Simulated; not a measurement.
# Si4O8, r2SCAN: a self-consistent calculation at fixed positions

Program: an electronic-structure code (development build), plane waves with its own PAW datasets. The cell matches entry 9016403 of the Crystallography Open Database, at 0.963 times its volume per atom.

## Input

Lengths are in Å, energies in eV and positions fractional. Keys for the starting density, mixing and convergence are left out.

```yaml
crystal:
  lattice:
    - [4.68660398, 0.0, 0.0]
    - [0.0, 4.68660398, 0.0]
    - [0.0, 0.0, 6.36434106]
  atoms:
    - { symbol: Si, position: [0.3237, 0.3237, 0.0] }
    - { symbol: Si, position: [0.1763, 0.8237, 0.25] }
    - { symbol: Si, position: [0.6763, 0.6763, 0.5] }
    - { symbol: Si, position: [0.8237, 0.1763, 0.75] }
    - { symbol: O, position: [0.2338, 0.1546, 0.1992] }
    - { symbol: O, position: [0.3454, 0.7338, 0.4492] }
    - { symbol: O, position: [0.7662, 0.8454, 0.6992] }
    - { symbol: O, position: [0.6546, 0.2662, 0.9492] }
    - { symbol: O, position: [0.7338, 0.3454, 0.5508] }
    - { symbol: O, position: [0.8454, 0.7662, 0.3008] }
    - { symbol: O, position: [0.2662, 0.6546, 0.0508] }
    - { symbol: O, position: [0.1546, 0.2338, 0.8008] }
kpoints:
  mp_grid: { grid: [4, 4, 3], shift: [0.0, 0.0, 0.5] }
magnetization:
  spin_polarized: false
scf:
  occupations: { method: fermi_dirac }
  lower_state_search: "off"
hamiltonian:
  pseudopotentials: { kind: paw }
  xc: r2scan
basis:
  ecutwfc: 500
```

## Result

- Free energy: -7119.3313 eV per cell, -593.2776 eV per atom (its zero depends on the PAW datasets)
- Energy extrapolated to zero smearing: -7119.3313 eV per cell
- Valence electrons: 64
- k-points at the start of the run: 12
- Spin: not polarised

Electrons near each atom are the smooth valence density's integral over a sphere (radii in Å: Si 1.40, O 0.95). The spheres may overlap, only waves up to 11 Å⁻¹ are summed, and the values aren't ionic charges.

| Atom | Electrons |
|---|---|
| Si 1 | 8.10 |
| Si 2 | 8.10 |
| Si 3 | 8.10 |
| Si 4 | 8.10 |
| O 5 | 6.08 |
| O 6 | 6.08 |
| O 7 | 6.08 |
| O 8 | 6.08 |
| O 9 | 6.08 |
| O 10 | 6.08 |
| O 11 | 6.08 |
| O 12 | 6.08 |

Long-wave Fourier components of the smooth valence density, as its integral over the cell times exp(-iG·r), in electrons:

| h k l | d, Å | Re | Im |
|---|---|---|---|
| 0 1 1 | 3.774 | 10.1 | -10.1 |
| 0 1 -1 | 3.774 | -10.1 | -10.1 |
| 1 0 1 | 3.774 | -10.1 | -10.1 |
| 1 0 -1 | 3.774 | 10.1 | -10.1 |
| 1 1 0 | 3.314 | 2.97 | 0.00 |
| 1 -1 0 | 3.314 | 2.97 | 0.00 |
| 1 1 1 | 2.939 | 0.00 | 5.75 |
| 1 1 -1 | 2.939 | 0.00 | 5.75 |
| 1 -1 1 | 2.939 | -5.75 | 0.00 |
| 1 -1 -1 | 2.939 | 5.75 | 0.00 |
| 0 1 2 | 2.633 | -10.0 | 0.00 |
| 0 1 -2 | 2.633 | -10.0 | 0.00 |
| 1 0 2 | 2.633 | -10.0 | 0.00 |
| 1 0 -2 | 2.633 | -10.0 | 0.00 |

This state isn't known to be the ground state.
